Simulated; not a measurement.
# Ag3La, a composed functional: a self-consistent calculation at fixed positions

Program: an electronic-structure code (development build), plane waves with its own PAW datasets. The cell is a known structure type with other elements put in, at an estimated volume. It was generated, and needn't be a real material.

## Input

Lengths are in Å, energies in eV and positions fractional. Keys for the starting density, mixing and convergence are left out.

```yaml
crystal:
  lattice:
    - [4.37934, 0.0, 0.0]
    - [0.0, 4.37934, 0.0]
    - [0.0, 0.0, 4.37934]
  atoms:
    - { symbol: Ag, position: [0.0, 0.5, 0.5] }
    - { symbol: Ag, position: [0.5, 0.0, 0.5] }
    - { symbol: Ag, position: [0.5, 0.5, 0.0] }
    - { symbol: La, position: [0.0, 0.0, 0.0] }
kpoints:
  mp_grid: { grid: [4, 4, 4], shift: [0.0, 0.0, 0.0] }
magnetization:
  spin_polarized: false
scf:
  occupations: { method: fermi_dirac }
  lower_state_search: "off"
hamiltonian:
  pseudopotentials: { kind: paw }
  xc: { exchange: { b88: 0.12, rpbe: 0.88 }, correlation: lyp }
basis:
  ecutwfc: 420
```

## Result

- Free energy: -29045.8433 eV per cell, -7261.4608 eV per atom (its zero depends on the PAW datasets)
- Energy extrapolated to zero smearing: -29045.8109 eV per cell
- Valence electrons: 68
- k-points at the start of the run: 10
- Spin: not polarised

Electrons near each atom are the smooth valence density's integral over a sphere (radii in Å: Ag 1.40, La 1.40). The spheres may overlap, only waves up to 11 Å⁻¹ are summed, and the values aren't ionic charges.

| Atom | Electrons |
|---|---|
| Ag 1 | 18.15 |
| Ag 2 | 18.15 |
| Ag 3 | 18.15 |
| La 4 | 8.30 |

Long-wave Fourier components of the smooth valence density, as its integral over the cell times exp(-iG·r), in electrons:

| h k l | d, Å | Re | Im |
|---|---|---|---|
| 0 0 1 | 4.379 | -9.06 | 0.00 |
| 0 1 0 | 4.379 | -9.06 | 0.00 |
| 1 0 0 | 4.379 | -9.06 | 0.00 |
| 0 1 1 | 3.097 | -8.69 | 0.00 |
| 0 1 -1 | 3.097 | -8.69 | 0.00 |
| 1 0 1 | 3.097 | -8.69 | 0.00 |
| 1 0 -1 | 3.097 | -8.69 | 0.00 |
| 1 1 0 | 3.097 | -8.69 | 0.00 |
| 1 -1 0 | 3.097 | -8.69 | 0.00 |
| 1 1 1 | 2.528 | 35.7 | 0.00 |
| 1 1 -1 | 2.528 | 35.7 | 0.00 |
| 1 -1 1 | 2.528 | 35.7 | 0.00 |
| 1 -1 -1 | 2.528 | 35.7 | 0.00 |
| 0 0 2 | 2.190 | 30.0 | 0.00 |

This state isn't known to be the ground state.
